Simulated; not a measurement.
# Sn6Hf10, a composed functional: a self-consistent calculation at fixed positions

Program: an electronic-structure code (development build), plane waves with its own PAW datasets. The cell is strained, with displaced atoms. It was generated, and needn't be a real material.

## Input

Lengths are in Å, energies in eV and positions fractional. Keys for the starting density, mixing and convergence are left out.

```yaml
crystal:
  lattice:
    - [8.272204, -0.095418, -0.106432]
    - [-4.218737, 7.04994, 0.223696]
    - [-0.072899, 0.134831, 5.817459]
  atoms:
    - { symbol: Sn, position: [0.623458, 0.989165, 0.228955] }
    - { symbol: Sn, position: [0.62955, 0.630813, 0.762528] }
    - { symbol: Sn, position: [0.00288, 0.633503, 0.210714] }
    - { symbol: Sn, position: [0.382818, 0.016099, 0.740345] }
    - { symbol: Sn, position: [0.39978, 0.401286, 0.270852] }
    - { symbol: Sn, position: [0.006861, 0.419091, 0.774914] }
    - { symbol: Hf, position: [0.346153, 0.702726, 0.997071] }
    - { symbol: Hf, position: [0.698774, 0.369448, 0.470556] }
    - { symbol: Hf, position: [0.694994, 0.339995, 0.001353] }
    - { symbol: Hf, position: [0.354666, 0.686034, 0.507825] }
    - { symbol: Hf, position: [0.228631, 0.005379, 0.244374] }
    - { symbol: Hf, position: [0.217103, 0.205568, 0.735647] }
    - { symbol: Hf, position: [0.9953, 0.237151, 0.286861] }
    - { symbol: Hf, position: [0.761849, 0.993767, 0.74006] }
    - { symbol: Hf, position: [0.786784, 0.770958, 0.245725] }
    - { symbol: Hf, position: [0.978365, 0.757388, 0.758524] }
kpoints:
  mp_grid: { grid: [3, 3, 3], shift: [0.5, 0.0, 0.0] }
magnetization:
  spin_polarized: false
scf:
  occupations: { method: methfessel_paxton, width: 0.0197 }
  lower_state_search: "off"
hamiltonian:
  pseudopotentials: { kind: paw }
  xc: { exchange: r2scan, correlation: pbe }
basis:
  ecutwfc: 500
```

## Result

- Free energy: -193540.3871 eV per cell, -12096.2742 eV per atom (its zero depends on the PAW datasets)
- Energy extrapolated to zero smearing: -193540.3871 eV per cell
- Valence electrons: 344
- k-points at the start of the run: 14
- Spin: not polarised

Electrons near each atom are the smooth valence density's integral over a sphere (radii in Å: Sn 1.40, Hf 1.40). The spheres may overlap, only waves up to 11 Å⁻¹ are summed, and the values aren't ionic charges.

| Atom | Electrons |
|---|---|
| Sn 1 | 12.75 |
| Sn 2 | 12.75 |
| Sn 3 | 12.85 |
| Sn 4 | 12.68 |
| Sn 5 | 12.55 |
| Sn 6 | 12.63 |
| Hf 7 | 24.17 |
| Hf 8 | 24.13 |
| Hf 9 | 24.20 |
| Hf 10 | 24.08 |
| Hf 11 | 23.93 |
| Hf 12 | 23.91 |
| Hf 13 | 23.90 |
| Hf 14 | 23.96 |
| Hf 15 | 24.03 |
| Hf 16 | 24.12 |

Long-wave Fourier components of the smooth valence density, as its integral over the cell times exp(-iG·r), in electrons:

| h k l | d, Å | Re | Im |
|---|---|---|---|
| 1 -1 0 | 7.189 | -3.60 | -6.20 |
| 1 0 0 | 7.049 | 7.23 | 11.9 |
| 0 1 0 | 6.995 | 2.02 | 12.8 |
| 0 0 1 | 5.811 | -0.74 | -2.05 |
| 1 -1 -1 | 4.623 | -8.58 | -8.79 |
| 0 1 1 | 4.577 | -4.04 | 13.0 |
| 1 0 1 | 4.490 | 3.45 | 2.70 |
| 1 0 -1 | 4.478 | -2.23 | 2.50 |
| 1 -1 1 | 4.422 | -14.6 | -6.95 |
| 0 1 -1 | 4.370 | 7.35 | 5.47 |
| 2 -1 0 | 4.134 | 26.1 | -14.3 |
| 1 -2 0 | 4.101 | 31.4 | 9.38 |
| 1 1 0 | 4.024 | 15.0 | -23.4 |
| 2 -2 0 | 3.595 | -45.9 | -12.7 |

This state isn't known to be the ground state.
